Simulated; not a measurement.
# Rh8Er4, PBE: a self-consistent calculation at fixed positions

Program: an electronic-structure code (development build), plane waves with its own PAW datasets. The cell matches entry 1524817 of the Crystallography Open Database, at 1.024 times its volume per atom.

## Input

Lengths are in Å, energies in eV and positions fractional. Keys for the starting density, mixing and convergence are left out.

```yaml
crystal:
  lattice:
    - [0.0, 3.73782681, 3.73782681]
    - [3.73782681, 0.0, 3.73782681]
    - [7.47565363, 7.47565363, 0.0]
  atoms:
    - { symbol: Rh, position: [0.625, 0.625, 0.3125] }
    - { symbol: Rh, position: [0.625, 0.625, 0.8125] }
    - { symbol: Rh, position: [0.125, 0.625, 0.3125] }
    - { symbol: Rh, position: [0.125, 0.625, 0.8125] }
    - { symbol: Rh, position: [0.625, 0.625, 0.0625] }
    - { symbol: Rh, position: [0.625, 0.625, 0.5625] }
    - { symbol: Rh, position: [0.625, 0.125, 0.3125] }
    - { symbol: Rh, position: [0.625, 0.125, 0.8125] }
    - { symbol: Er, position: [0.0, 0.0, 0.0] }
    - { symbol: Er, position: [0.0, 0.0, 0.5] }
    - { symbol: Er, position: [0.25, 0.25, 0.125] }
    - { symbol: Er, position: [0.25, 0.25, 0.625] }
kpoints:
  mp_grid: { grid: [4, 4, 2], shift: [0.0, 0.0, 0.5] }
magnetization:
  spin_polarized: true
scf:
  occupations: { method: fermi_dirac }
hamiltonian:
  pseudopotentials: { kind: paw }
  xc: pbe
basis:
  ecutwfc: 420
```

## Result

- Free energy: -99580.1260 eV per cell, -8298.3438 eV per atom (its zero depends on the PAW datasets)
- Energy extrapolated to zero smearing: -99579.8057 eV per cell
- Valence electrons: 224
- k-points at the start of the run: 16 (the crystal's symmetry wasn't imposed)
- Spin: collinear

Electrons near each atom are the smooth valence density's integral over a sphere (radii in Å: Rh 1.40, Er 1.40). The spheres may overlap, only waves up to 11 Å⁻¹ are summed, and the values aren't ionic charges. The spin moments are the program's own, from other spheres that don't overlap.

| Atom | Electrons | Spin moment, μB |
|---|---|---|
| Rh 1 | 16.43 | 0.03 |
| Rh 2 | 16.43 | 0.03 |
| Rh 3 | 16.43 | 0.03 |
| Rh 4 | 16.43 | 0.03 |
| Rh 5 | 16.43 | 0.03 |
| Rh 6 | 16.43 | 0.03 |
| Rh 7 | 16.43 | 0.03 |
| Rh 8 | 16.43 | 0.03 |
| Er 9 | 20.02 | 2.64 |
| Er 10 | 20.02 | 2.64 |
| Er 11 | 20.02 | 2.64 |
| Er 12 | 20.02 | 2.64 |

Long-wave Fourier components of the smooth valence density, as its integral over the cell times exp(-iG·r), in electrons:

| h k l | d, Å | Re | Im |
|---|---|---|---|
| 0 0 2 | 4.316 | -3.14 | 3.14 |
| 1 1 2 | 4.316 | -3.13 | -3.13 |
| 1 0 0 | 4.316 | -3.14 | 3.14 |
| 0 1 0 | 4.316 | -3.13 | 3.14 |
| 1 1 4 | 2.643 | 52.6 | 0.00 |
| 0 1 -2 | 2.643 | 52.6 | 0.00 |
| 1 0 -2 | 2.643 | 52.6 | 0.00 |
| 1 -1 0 | 2.643 | 52.6 | 0.00 |
| 2 1 2 | 2.643 | 52.6 | 0.00 |
| 1 2 2 | 2.643 | 52.6 | 0.00 |
| 1 0 4 | 2.254 | 45.5 | 45.5 |
| 0 1 4 | 2.254 | 45.5 | 45.5 |
| 2 1 4 | 2.254 | 45.5 | -45.5 |
| 1 2 4 | 2.254 | 45.5 | -45.5 |

This state isn't known to be the ground state. An open f shell has many self-consistent states, and a run often ends in a higher one.
